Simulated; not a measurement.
# Zn2Al4O8, PBE: a self-consistent calculation at fixed positions

Program: an electronic-structure code (development build), plane waves with its own PAW datasets. The cell is a slab in vacuum. It was generated, and needn't be a real material.

## Input

Lengths are in Å, energies in eV and positions fractional. Keys for the starting density, mixing and convergence are left out.

```yaml
crystal:
  lattice:
    - [5.730262, 0.0, 0.0]
    - [2.845989, -4.935404, 0.0]
    - [0.0, 0.0, 17.015719]
  atoms:
    - { symbol: Zn, position: [0.376283, 0.381867, 0.201195] }
    - { symbol: Zn, position: [0.027368, 0.035403, 0.134575] }
    - { symbol: Al, position: [0.525416, 0.519286, 0.027247] }
    - { symbol: Al, position: [0.686966, 0.709835, 0.159187] }
    - { symbol: Al, position: [0.030431, 0.543026, 0.024621] }
    - { symbol: Al, position: [0.551133, 0.025195, 0.029409] }
    - { symbol: O, position: [0.555118, 0.567169, 0.241976] }
    - { symbol: O, position: [0.037717, 0.069321, 0.242878] }
    - { symbol: O, position: [0.994045, 0.56515, 0.235757] }
    - { symbol: O, position: [0.836674, 0.415888, 0.09296] }
    - { symbol: O, position: [0.369406, 0.386381, 0.085853] }
    - { symbol: O, position: [0.860807, 0.853781, 0.08635] }
    - { symbol: O, position: [0.558797, 0.993439, 0.239771] }
    - { symbol: O, position: [0.407162, 0.858767, 0.094777] }
kpoints:
  mp_grid: { grid: [4, 4, 1], shift: [0.5, 0.5, 0.0] }
magnetization:
  spin_polarized: false
scf:
  occupations: { method: fermi_dirac }
hamiltonian:
  pseudopotentials: { kind: paw }
  xc: pbe
basis:
  ecutwfc: 420
```

## Result

- Free energy: -13321.4446 eV per cell, -951.5318 eV per atom (its zero depends on the PAW datasets)
- Energy extrapolated to zero smearing: -13321.3189 eV per cell
- Valence electrons: 84
- k-points at the start of the run: 8
- Spin: not polarised

Electrons near each atom are the smooth valence density's integral over a sphere (radii in Å: Zn 1.40, Al 1.40, O 0.95). The spheres may overlap, only waves up to 11 Å⁻¹ are summed, and the values aren't ionic charges.

| Atom | Electrons |
|---|---|
| Zn 1 | 11.72 |
| Zn 2 | 11.98 |
| Al 3 | 2.98 |
| Al 4 | 3.89 |
| Al 5 | 2.65 |
| Al 6 | 2.85 |
| O 7 | 5.43 |
| O 8 | 5.28 |
| O 9 | 5.40 |
| O 10 | 5.83 |
| O 11 | 5.84 |
| O 12 | 5.87 |
| O 13 | 5.40 |
| O 14 | 5.85 |

Long-wave Fourier components of the smooth valence density, as its integral over the cell times exp(-iG·r), in electrons:

| h k l | d, Å | Re | Im |
|---|---|---|---|
| 0 0 1 | 17.016 | 42.6 | -60.5 |
| 0 0 2 | 8.508 | -18.2 | -45.8 |
| 0 0 3 | 5.672 | -20.9 | -2.65 |
| 1 0 0 | 4.964 | -0.73 | -2.35 |
| 1 1 0 | 4.947 | 3.69 | 2.70 |
| 0 1 0 | 4.935 | -1.14 | -2.65 |
| 1 0 1 | 4.765 | -1.86 | 0.33 |
| 1 0 -1 | 4.765 | 4.33 | -1.06 |
| 1 1 1 | 4.751 | 4.84 | -2.38 |
| 1 1 -1 | 4.751 | 0.58 | 4.46 |
| 0 1 1 | 4.740 | -2.61 | 0.49 |
| 0 1 -1 | 4.740 | 4.10 | -1.19 |
| 1 0 2 | 4.288 | -0.05 | 0.65 |
| 1 0 -2 | 4.288 | 4.90 | 7.02 |

This state isn't known to be the ground state.
